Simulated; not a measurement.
# Sb2Na2Ti2O, r2SCAN +U with spin-orbit coupling: a self-consistent calculation at fixed positions

Program: an electronic-structure code (development build), plane waves with its own PAW datasets. The cell matches entry 1521710 of the Crystallography Open Database, at 1.046 times its volume per atom.

## Input

Lengths are in Å, energies in eV and positions fractional. Keys for the starting density, mixing and convergence are left out.

```yaml
crystal:
  lattice:
    - [0.0, 4.215748, 0.0]
    - [4.215748, 0.0, 0.0]
    - [2.107874, 2.107874, -8.40486]
  atoms:
    - { symbol: Sb, position: [0.12149, 0.12149, 0.75702] }
    - { symbol: Sb, position: [0.87851, 0.87851, 0.24298] }
    - { symbol: Na, position: [0.3188, 0.3188, 0.3624] }
    - { symbol: Na, position: [0.6812, 0.6812, 0.6376] }
    - { symbol: Ti, position: [0.5, 0.0, 0.0], spin: 1, spin_axis: [0.23637, 0.23637, -0.94248] }
    - { symbol: Ti, position: [0.0, 0.5, 0.0], spin: 1, spin_axis: [0.23637, 0.23637, -0.94248] }
    - { symbol: O, position: [0.5, 0.5, 0.0] }
kpoints:
  mp_grid: { grid: [5, 5, 2], shift: [0.5, 0.5, 0.0] }
magnetization:
  noncollinear: true
  spin_orbit: true
scf:
  occupations: { method: fermi_dirac, width: 0.0408 }
hamiltonian:
  pseudopotentials: { kind: paw_fr }
  xc: r2scan
  hubbard:
    projectors: all-electron-ortho-atomic
    sites: [{ species: Ti, l: d, u_eff: 1.16 }]
basis:
  ecutwfc: 500
```

## Result

- Free energy: -21533.7494 eV per cell, -3076.2499 eV per atom (its zero depends on the PAW datasets)
- Energy extrapolated to zero smearing: -21533.7483 eV per cell
- Valence electrons: 78
- k-points at the start of the run: 18
- Spin: spinor wavefunctions
- Total spin moment of the cell: about (0.5, 0.5, -1.9) μB

Electrons near each atom are the smooth valence density's integral over a sphere (radii in Å: Sb 1.40, Na 1.40, Ti 1.40, O 0.95). The spheres may overlap, only waves up to 11 Å⁻¹ are summed, and the values aren't ionic charges. The spin moments are the program's own, under a smooth weight round each atom that overlaps its neighbours', so an atom can show some of a neighbour's spin and they needn't add up to the total.

| Atom | Electrons | Spin moment (x, y, z), μB |
|---|---|---|
| Sb 1 | 13.29 | -0.01, -0.01, 0.06 |
| Sb 2 | 13.29 | -0.01, -0.01, 0.06 |
| Na 3 | 8.25 | 0.00, 0.00, 0.01 |
| Na 4 | 8.25 | 0.00, 0.00, 0.01 |
| Ti 5 | 10.87 | 0.21, 0.21, -0.84 |
| Ti 6 | 10.87 | 0.21, 0.21, -0.84 |
| O 7 | 5.74 | 0.01, 0.01, -0.06 |

Eigenvalues of the Hubbard occupation matrices (spin and orbital together):

- Ti 5 3d: 0.06 0.09 0.11 0.11 0.20 0.26 0.28 0.32 0.42 0.83
- Ti 6 3d: 0.06 0.09 0.11 0.11 0.20 0.26 0.28 0.32 0.42 0.83

Long-wave Fourier components of the smooth valence density, as its integral over the cell times exp(-iG·r), in electrons:

| h k l | d, Å | Re | Im |
|---|---|---|---|
| 0 0 1 | 8.405 | 18.1 | 0.00 |
| 0 0 2 | 4.202 | -1.78 | 0.00 |
| 0 1 0 | 4.089 | 4.78 | 0.00 |
| 0 1 1 | 4.089 | 4.78 | 0.00 |
| 1 0 0 | 4.089 | 4.78 | 0.00 |
| 1 0 1 | 4.089 | 4.78 | 0.00 |
| 0 1 2 | 3.369 | -4.23 | 0.00 |
| 0 1 -1 | 3.369 | -4.23 | 0.00 |
| 1 0 2 | 3.369 | -4.23 | 0.00 |
| 1 0 -1 | 3.369 | -4.23 | 0.00 |
| 1 1 1 | 2.981 | 21.1 | 0.00 |
| 1 -1 0 | 2.981 | 21.1 | 0.00 |
| 1 1 0 | 2.809 | -17.1 | 0.00 |
| 1 1 2 | 2.809 | -17.1 | 0.00 |

This state isn't known to be the ground state.
